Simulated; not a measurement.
# O2Np2I2, r2SCAN with spin-orbit coupling: a self-consistent calculation at fixed positions

Program: an electronic-structure code (development build), plane waves with its own PAW datasets. The cell matches entry 4031410 of the Crystallography Open Database, at 1.011 times its volume per atom.

## Input

Lengths are in Å, energies in eV and positions fractional. Keys for the starting density, mixing and convergence are left out.

```yaml
crystal:
  lattice:
    - [4.065598, 0.0, 0.0]
    - [0.0, 4.065598, 0.0]
    - [0.0, 0.0, 9.226127]
  atoms:
    - { symbol: O, position: [0.0, 0.0, 0.0] }
    - { symbol: O, position: [0.5, 0.5, 0.0] }
    - { symbol: Np, position: [0.0, 0.5, 0.1311], spin: 3, spin_axis: [1.0, 0.0, 0.0] }
    - { symbol: Np, position: [0.5, 0.0, 0.8689], spin: 3, spin_axis: [1.0, 0.0, 0.0] }
    - { symbol: I, position: [0.0, 0.5, 0.6699] }
    - { symbol: I, position: [0.5, 0.0, 0.3301] }
kpoints:
  mp_grid: { grid: [5, 5, 2], shift: [0.5, 0.5, 0.0] }
magnetization:
  noncollinear: true
  spin_orbit: true
scf:
  occupations: { method: gaussian, width: 0.0371 }
hamiltonian:
  pseudopotentials: { kind: paw_fr }
  xc: r2scan
basis:
  ecutwfc: 500
```

## Result

- Free energy: -45266.6696 eV per cell, -7544.4449 eV per atom (its zero depends on the PAW datasets)
- Energy extrapolated to zero smearing: -45266.6696 eV per cell
- Valence electrons: 76
- k-points at the start of the run: 18
- Spin: spinor wavefunctions
- Total spin moment of the cell: about (7.7, 0.0, 0.0) μB

Electrons near each atom are the smooth valence density's integral over a sphere (radii in Å: O 0.95, Np 1.40, I 1.40). The spheres may overlap, only waves up to 11 Å⁻¹ are summed, and the values aren't ionic charges. The spin moments are the program's own, under a smooth weight round each atom that overlaps its neighbours', so an atom can show some of a neighbour's spin and they needn't add up to the total.

| Atom | Electrons | Spin moment (x, y, z), μB |
|---|---|---|
| O 1 | 5.76 | 0.14, 0.00, 0.00 |
| O 2 | 5.76 | 0.14, 0.00, 0.00 |
| Np 3 | 12.07 | 3.19, 0.00, 0.00 |
| Np 4 | 12.07 | 3.19, 0.00, 0.00 |
| I 5 | 15.15 | -0.01, 0.00, 0.00 |
| I 6 | 15.15 | -0.01, 0.00, 0.00 |

Long-wave Fourier components of the smooth valence density, as the integral over the cell of the density times exp(-iG·r), in electrons:

| h k l | d, Å | Re | Im |
|---|---|---|---|
| 0 0 1 | 9.226 | 14.6 | 0.00 |
| 0 0 2 | 4.613 | -5.05 | 0.00 |
| 0 1 1 | 3.720 | 0.00 | -8.48 |
| 0 1 -1 | 3.720 | 0.00 | 8.48 |
| 1 0 1 | 3.720 | 0.00 | 8.52 |
| 1 0 -1 | 3.720 | 0.00 | -8.52 |
| 0 0 3 | 3.075 | 19.0 | 0.00 |
| 0 1 2 | 3.050 | 0.00 | 30.9 |
| 0 1 -2 | 3.050 | 0.00 | -30.9 |
| 1 0 2 | 3.050 | 0.00 | -30.9 |
| 1 0 -2 | 3.050 | 0.00 | 30.9 |
| 1 1 0 | 2.875 | -23.0 | 0.00 |
| 1 -1 0 | 2.875 | -23.0 | 0.00 |
| 1 1 1 | 2.745 | 9.63 | 0.00 |

A later search on this cell and these settings reached a lower state, so the state above isn't the ground state. An open f shell has many self-consistent states, and a run often ends in a higher one.
